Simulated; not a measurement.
# Ti8O24Sr8, PBE +U: a self-consistent calculation at fixed positions

Program: an electronic-structure code (development build), plane waves with its own PAW datasets. The cell is a crystal's, with a point defect. It was generated, and needn't be a real material.

## Input

Lengths are in Å, energies in eV and positions fractional. Keys for the starting density, mixing and convergence are left out.

```yaml
crystal:
  lattice:
    - [7.8629204, 0.0, 0.0]
    - [0.0, 7.8629204, 0.0]
    - [0.0, 0.0, 7.8629204]
  atoms:
    - { symbol: Ti, position: [0.0, 0.0, 0.0], spin: 1.0 }
    - { symbol: Ti, position: [0.0, 0.0, 0.5] }
    - { symbol: Ti, position: [0.0, 0.5, 0.0] }
    - { symbol: Ti, position: [0.0, 0.5, 0.5] }
    - { symbol: Ti, position: [0.5, 0.0, 0.0] }
    - { symbol: Ti, position: [0.5, 0.0, 0.5] }
    - { symbol: Ti, position: [0.5, 0.5, 0.0] }
    - { symbol: Ti, position: [0.5, 0.5, 0.5] }
    - { symbol: O, position: [0.264332191, 0.0, 0.0] }
    - { symbol: O, position: [0.25, 0.0, 0.5] }
    - { symbol: O, position: [0.25, 0.5, 0.0] }
    - { symbol: O, position: [0.25, 0.5, 0.5] }
    - { symbol: O, position: [0.735667809, 0.0, 0.0] }
    - { symbol: O, position: [0.75, 0.0, 0.5] }
    - { symbol: O, position: [0.75, 0.5, 0.0] }
    - { symbol: O, position: [0.75, 0.5, 0.5] }
    - { symbol: O, position: [0.0, 0.264332191, 0.0] }
    - { symbol: O, position: [0.0, 0.25, 0.5] }
    - { symbol: O, position: [0.0, 0.735667809, 0.0] }
    - { symbol: O, position: [0.0, 0.75, 0.5] }
    - { symbol: O, position: [0.5, 0.25, 0.0] }
    - { symbol: O, position: [0.5, 0.25, 0.5] }
    - { symbol: O, position: [0.5, 0.75, 0.0] }
    - { symbol: O, position: [0.5, 0.75, 0.5] }
    - { symbol: O, position: [0.0, 0.0, 0.264332191] }
    - { symbol: O, position: [0.0, 0.0, 0.735667809] }
    - { symbol: O, position: [0.0, 0.5, 0.25] }
    - { symbol: O, position: [0.0, 0.5, 0.75] }
    - { symbol: O, position: [0.5, 0.0, 0.25] }
    - { symbol: O, position: [0.5, 0.0, 0.75] }
    - { symbol: O, position: [0.5, 0.5, 0.25] }
    - { symbol: O, position: [0.5, 0.5, 0.75] }
    - { symbol: Sr, position: [0.25, 0.25, 0.25] }
    - { symbol: Sr, position: [0.25, 0.25, 0.75] }
    - { symbol: Sr, position: [0.25, 0.75, 0.25] }
    - { symbol: Sr, position: [0.25, 0.75, 0.75] }
    - { symbol: Sr, position: [0.75, 0.25, 0.25] }
    - { symbol: Sr, position: [0.75, 0.25, 0.75] }
    - { symbol: Sr, position: [0.75, 0.75, 0.25] }
    - { symbol: Sr, position: [0.75, 0.75, 0.75] }
kpoints:
  mp_grid: { grid: [3, 3, 3], shift: [0.0, 0.0, 0.0] }
magnetization:
  spin_polarized: true
scf:
  occupations: { method: fermi_dirac }
hamiltonian:
  pseudopotentials: { kind: paw }
  xc: pbe
  hubbard:
    projectors: all-electron-ortho-atomic
    sites: [{ species: Ti, l: d, u_eff: 5.18 }]
basis:
  ecutwfc: 420
total_charge: -1
```

## Result

- Free energy: -61987.5770 eV per cell, -1549.6894 eV per atom (its zero depends on the PAW datasets)
- Energy extrapolated to zero smearing: -61987.5769 eV per cell
- Valence electrons: 321
- k-points at the start of the run: 14 (the crystal's symmetry wasn't imposed)
- Spin: collinear

Electrons near each atom are the smooth valence density's integral over a sphere (radii in Å: Ti 1.40, O 0.95, Sr 1.40). The spheres may overlap, only waves up to 11 Å⁻¹ are summed, and the values aren't ionic charges. The spin moments are the program's own, from other spheres that don't overlap.

| Atom | Electrons | Spin moment, μB |
|---|---|---|
| Ti 1 | 11.26 | 0.71 |
| Ti 2 | 12.28 | 0.01 |
| Ti 3 | 12.27 | 0.01 |
| Ti 4 | 11.86 | 0.00 |
| Ti 5 | 12.27 | 0.01 |
| Ti 6 | 11.86 | 0.00 |
| Ti 7 | 11.86 | 0.00 |
| Ti 8 | 11.86 | 0.00 |
| O 9 | 5.78 | -0.01 |
| O 10 | 5.77 | 0.00 |
| O 11 | 5.77 | 0.00 |
| O 12 | 5.77 | 0.00 |
| O 13 | 5.78 | -0.01 |
| O 14 | 5.77 | 0.00 |
| O 15 | 5.77 | 0.00 |
| O 16 | 5.77 | 0.00 |
| O 17 | 5.78 | -0.01 |
| O 18 | 5.77 | 0.00 |
| O 19 | 5.78 | -0.01 |
| O 20 | 5.77 | 0.00 |
| O 21 | 5.77 | 0.00 |
| O 22 | 5.77 | 0.00 |
| O 23 | 5.77 | 0.00 |
| O 24 | 5.77 | 0.00 |
| O 25 | 5.78 | 0.00 |
| O 26 | 5.78 | 0.00 |
| O 27 | 5.77 | 0.00 |
| O 28 | 5.77 | 0.00 |
| O 29 | 5.77 | 0.00 |
| O 30 | 5.77 | 0.00 |
| O 31 | 5.77 | 0.00 |
| O 32 | 5.77 | 0.00 |
| Sr 33 | 8.06 | 0.00 |
| Sr 34 | 8.06 | 0.00 |
| Sr 35 | 8.07 | 0.00 |
| Sr 36 | 8.07 | 0.00 |
| Sr 37 | 8.07 | 0.00 |
| Sr 38 | 8.07 | 0.00 |
| Sr 39 | 8.06 | 0.00 |
| Sr 40 | 8.06 | 0.00 |

Long-wave Fourier components of the smooth valence density, as its integral over the cell times exp(-iG·r), in electrons:

| h k l | d, Å | Re | Im |
|---|---|---|---|
| 0 0 1 | 7.863 | -0.97 | 0.00 |
| 0 1 0 | 7.863 | -0.94 | 0.00 |
| 1 0 0 | 7.863 | -0.94 | 0.00 |
| 0 1 1 | 5.560 | -2.01 | 0.00 |
| 0 1 -1 | 5.560 | -2.01 | 0.00 |
| 1 0 1 | 5.560 | -2.01 | 0.00 |
| 1 0 -1 | 5.560 | -2.01 | 0.00 |
| 1 1 0 | 5.560 | -2.01 | 0.00 |
| 1 -1 0 | 5.560 | -1.97 | 0.00 |
| 1 1 1 | 4.540 | -2.91 | 0.00 |
| 1 1 -1 | 4.540 | -2.91 | 0.00 |
| 1 -1 1 | 4.540 | -2.88 | 0.00 |
| 1 -1 -1 | 4.540 | -2.88 | 0.00 |
| 0 0 2 | 3.932 | 60.8 | 0.00 |

This state isn't known to be the ground state.
